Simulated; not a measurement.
# O8Re2PbBi, PBE: a self-consistent calculation at fixed positions

Program: an electronic-structure code (development build), plane waves with its own PAW datasets. The cell is a crystal's, with a point defect. It was generated, and needn't be a real material.

## Input

Lengths are in Å, energies in eV and positions fractional. Keys for the starting density, mixing and convergence are left out.

```yaml
crystal:
  lattice:
    - [3.846666, 0.036383, 0.023548]
    - [1.852662, -7.18706, -0.000552]
    - [-0.033945, -0.009147, -5.264288]
  atoms:
    - { symbol: O, position: [0.178047, 0.617532, 0.516047] }
    - { symbol: O, position: [0.811982, 0.371021, 0.009888] }
    - { symbol: O, position: [0.815591, 0.380795, 0.491805] }
    - { symbol: O, position: [0.187869, 0.63086, 0.984269] }
    - { symbol: Re, position: [0.087013, 0.815266, 0.744025] }
    - { symbol: Re, position: [0.920872, 0.165172, 0.25693] }
    - { symbol: Pb, position: [0.309642, 0.372174, 0.758088] }
    - { symbol: Bi, position: [0.698955, 0.623034, 0.270029] }
    - { symbol: O, position: [0.603785, 0.818052, 0.746058] }
    - { symbol: O, position: [0.387206, 0.193203, 0.240692] }
    - { symbol: O, position: [0.995488, 0.001365, 0.999369] }
    - { symbol: O, position: [0.997422, 0.005225, 0.502245] }
kpoints:
  mp_grid: { grid: [5, 3, 4], shift: [0.0, 0.0, 0.5] }
magnetization:
  spin_polarized: false
scf:
  occupations: { method: fermi_dirac }
  lower_state_search: "off"
hamiltonian:
  pseudopotentials: { kind: paw }
  xc: pbe
basis:
  ecutwfc: 420
```

## Result

- Free energy: -50574.0908 eV per cell, -4214.5076 eV per atom (its zero depends on the PAW datasets)
- Energy extrapolated to zero smearing: -50574.0490 eV per cell
- Valence electrons: 107
- k-points at the start of the run: 30
- Spin: not polarised

Electrons near each atom are the smooth valence density's integral over a sphere (radii in Å: O 0.95, Re 1.40, Pb 1.40, Bi 1.40). The spheres may overlap, only waves up to 11 Å⁻¹ are summed, and the values aren't ionic charges.

| Atom | Electrons |
|---|---|
| O 1 | 5.88 |
| O 2 | 5.77 |
| O 3 | 5.81 |
| O 4 | 5.85 |
| Re 5 | 15.17 |
| Re 6 | 15.21 |
| Pb 7 | 12.16 |
| Bi 8 | 12.82 |
| O 9 | 5.80 |
| O 10 | 5.79 |
| O 11 | 5.86 |
| O 12 | 5.96 |

Long-wave Fourier components of the smooth valence density, as its integral over the cell times exp(-iG·r), in electrons:

| h k l | d, Å | Re | Im |
|---|---|---|---|
| 0 1 0 | 7.204 | -6.36 | 0.57 |
| 0 0 1 | 5.264 | -1.61 | 0.07 |
| 0 1 1 | 4.257 | -14.5 | -1.90 |
| 0 1 -1 | 4.244 | 16.0 | -0.94 |
| 1 0 0 | 3.734 | 20.6 | 0.27 |
| 1 1 0 | 3.698 | 16.6 | 0.40 |
| 0 2 0 | 3.602 | -8.21 | -1.62 |
| 1 0 -1 | 3.064 | -19.3 | -1.18 |
| 1 1 -1 | 3.042 | 20.5 | 1.35 |
| 1 -1 0 | 3.031 | 7.93 | -0.39 |
| 1 0 1 | 3.027 | 17.3 | -1.94 |
| 1 1 1 | 3.010 | -19.2 | 1.61 |
| 0 2 1 | 2.977 | -33.9 | -0.19 |
| 1 2 0 | 2.974 | 6.16 | -0.27 |

This state isn't known to be the ground state.
